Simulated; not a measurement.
# SmBa2SbO6, PBE: a self-consistent calculation at fixed positions

Program: an electronic-structure code (development build), plane waves with its own PAW datasets. The cell is strained, with displaced atoms. It was generated, and needn't be a real material.

## Input

Lengths are in Å, energies in eV and positions fractional. Keys for the starting density, mixing and convergence are left out.

```yaml
crystal:
  lattice:
    - [0.136182, 4.202546, 4.338444]
    - [4.292028, 0.068386, 4.40624]
    - [4.181027, 4.159341, 0.179387]
  atoms:
    - { symbol: Sm, position: [0.495523, 0.507967, 0.494956] }
    - { symbol: Ba, position: [0.258968, 0.240483, 0.239599] }
    - { symbol: Ba, position: [0.738688, 0.764412, 0.752224] }
    - { symbol: Sb, position: [0.989235, 0.013185, 0.005932] }
    - { symbol: O, position: [0.76714, 0.232968, 0.230749] }
    - { symbol: O, position: [0.23699, 0.764747, 0.226588] }
    - { symbol: O, position: [0.236009, 0.764812, 0.76923] }
    - { symbol: O, position: [0.753169, 0.245379, 0.771033] }
    - { symbol: O, position: [0.230619, 0.227595, 0.768004] }
    - { symbol: O, position: [0.764845, 0.769782, 0.227917] }
kpoints:
  mp_grid: { grid: [4, 4, 4], shift: [0.5, 0.0, 0.5] }
magnetization:
  spin_polarized: false
scf:
  occupations: { method: fermi_dirac }
  lower_state_search: "off"
hamiltonian:
  pseudopotentials: { kind: paw }
  xc: pbe
basis:
  ecutwfc: 420
```

## Result

- Free energy: -30038.1799 eV per cell, -3003.8180 eV per atom (its zero depends on the PAW datasets)
- Energy extrapolated to zero smearing: -30037.7599 eV per cell
- Valence electrons: 87
- k-points at the start of the run: 32
- Spin: not polarised

Electrons near each atom are the smooth valence density's integral over a sphere (radii in Å: Sm 1.40, Ba 1.40, Sb 1.40, O 0.95). The spheres may overlap, only waves up to 11 Å⁻¹ are summed, and the values aren't ionic charges.

| Atom | Electrons |
|---|---|
| Sm 1 | 14.02 |
| Ba 2 | 7.38 |
| Ba 3 | 7.38 |
| Sb 4 | 14.32 |
| O 5 | 5.81 |
| O 6 | 5.77 |
| O 7 | 5.71 |
| O 8 | 5.75 |
| O 9 | 5.74 |
| O 10 | 5.71 |

Long-wave Fourier components of the smooth valence density, as its integral over the cell times exp(-iG·r), in electrons:

| h k l | d, Å | Re | Im |
|---|---|---|---|
| 1 1 1 | 4.992 | 2.83 | -0.66 |
| 0 1 0 | 4.886 | 3.61 | -0.34 |
| 1 0 0 | 4.784 | 1.45 | 0.43 |
| 0 0 1 | 4.720 | 4.17 | -0.73 |
| 1 1 0 | 4.276 | 22.0 | -0.60 |
| 0 1 1 | 4.163 | 21.9 | -1.72 |
| 1 0 1 | 4.146 | 21.8 | 0.42 |
| 1 2 1 | 3.074 | 16.0 | -2.21 |
| 2 1 1 | 3.016 | 15.6 | -0.26 |
| 1 1 2 | 2.945 | 15.2 | 0.21 |
| 0 1 -1 | 2.938 | 15.1 | -0.92 |
| 1 -1 0 | 2.930 | 14.7 | 1.75 |
| 1 0 -1 | 2.900 | 14.7 | 1.03 |
| 2 2 1 | 2.628 | -0.27 | -0.62 |

This state isn't known to be the ground state.
